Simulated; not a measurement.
# Ni2O4Ag4, r2SCAN +U: a self-consistent calculation at fixed positions

Program: an electronic-structure code (development build), plane waves with its own PAW datasets. The cell matches entry 1509682 of the Crystallography Open Database, at 0.974 times its volume per atom.

## Input

Lengths are in Å, energies in eV and positions fractional. Keys for the starting density, mixing and convergence are left out.

```yaml
crystal:
  lattice:
    - [5.00477012, 0.0, 0.0]
    - [4.17064837, -1.44473978, -7.96051669]
    - [4.17064837, 1.44473978, -7.96051669]
  atoms:
    - { symbol: Ni, position: [0.0, 0.0, 0.0], spin: 2.0 }
    - { symbol: Ni, position: [0.5, 0.5, 0.5], spin: 2.0 }
    - { symbol: O, position: [0.45275, 0.93665, 0.93665] }
    - { symbol: O, position: [0.95275, 0.43665, 0.43665] }
    - { symbol: O, position: [0.04725, 0.56335, 0.56335] }
    - { symbol: O, position: [0.54725, 0.06335, 0.06335] }
    - { symbol: Ag, position: [0.470535, 0.320565, 0.320565] }
    - { symbol: Ag, position: [0.970535, 0.820565, 0.820565] }
    - { symbol: Ag, position: [0.029465, 0.179435, 0.179435] }
    - { symbol: Ag, position: [0.529465, 0.679435, 0.679435] }
kpoints:
  mp_grid: { grid: [4, 6, 6], shift: [0.5, 0.0, 0.0] }
magnetization:
  spin_polarized: true
scf:
  occupations: { method: gaussian, width: 0.0416 }
hamiltonian:
  pseudopotentials: { kind: paw }
  xc: r2scan
  hubbard: { projectors: atomic, sites: [{ species: Ni, l: d, u_eff: 4.98 }] }
basis:
  ecutwfc: 500
```

## Result

- Free energy: -44372.9687 eV per cell, -4437.2969 eV per atom (its zero depends on the PAW datasets)
- Energy extrapolated to zero smearing: -44372.9669 eV per cell
- Valence electrons: 136
- k-points at the start of the run: 42
- Spin: collinear
- Total spin moment of the cell: about 2.3 μB

Electrons near each atom are the smooth valence density's integral over a sphere (radii in Å: Ni 1.38, O 0.95, Ag 1.40). The spheres may overlap, only waves up to 11 Å⁻¹ are summed, and the values aren't ionic charges. The spin moments are the program's own, from other spheres that don't overlap.

| Atom | Electrons | Spin moment, μB |
|---|---|---|
| Ni 1 | 18.45 | 1.36 |
| Ni 2 | 18.45 | 1.36 |
| O 3 | 5.70 | -0.15 |
| O 4 | 5.70 | -0.15 |
| O 5 | 5.70 | -0.15 |
| O 6 | 5.70 | -0.15 |
| Ag 7 | 18.08 | -0.01 |
| Ag 8 | 18.08 | -0.01 |
| Ag 9 | 18.08 | -0.01 |
| Ag 10 | 18.08 | -0.01 |

Long-wave Fourier components of the smooth valence density, as the integral over the cell of the density times exp(-iG·r), in electrons:

| h k l | d, Å | Re | Im |
|---|---|---|---|
| 0 1 1 | 7.960 | 5.41 | 0.00 |
| 0 2 2 | 3.980 | 17.8 | 0.00 |
| 0 3 3 | 2.654 | 53.8 | 0.00 |
| 2 2 2 | 2.489 | 22.7 | 0.00 |
| 1 1 0 | 2.489 | 23.6 | 0.00 |
| 1 0 1 | 2.489 | 23.6 | 0.00 |
| 2 1 1 | 2.449 | -10.1 | 0.00 |
| 1 1 2 | 2.449 | -15.8 | 0.00 |
| 1 2 1 | 2.449 | -15.8 | 0.00 |
| 2 3 3 | 2.308 | 35.4 | 0.00 |
| 1 0 -1 | 2.308 | 32.4 | 0.00 |
| 1 -1 0 | 2.308 | 32.4 | 0.00 |
| 2 0 0 | 2.217 | 69.7 | 0.00 |
| 1 2 3 | 2.217 | 66.0 | 0.00 |

This state isn't known to be the ground state.
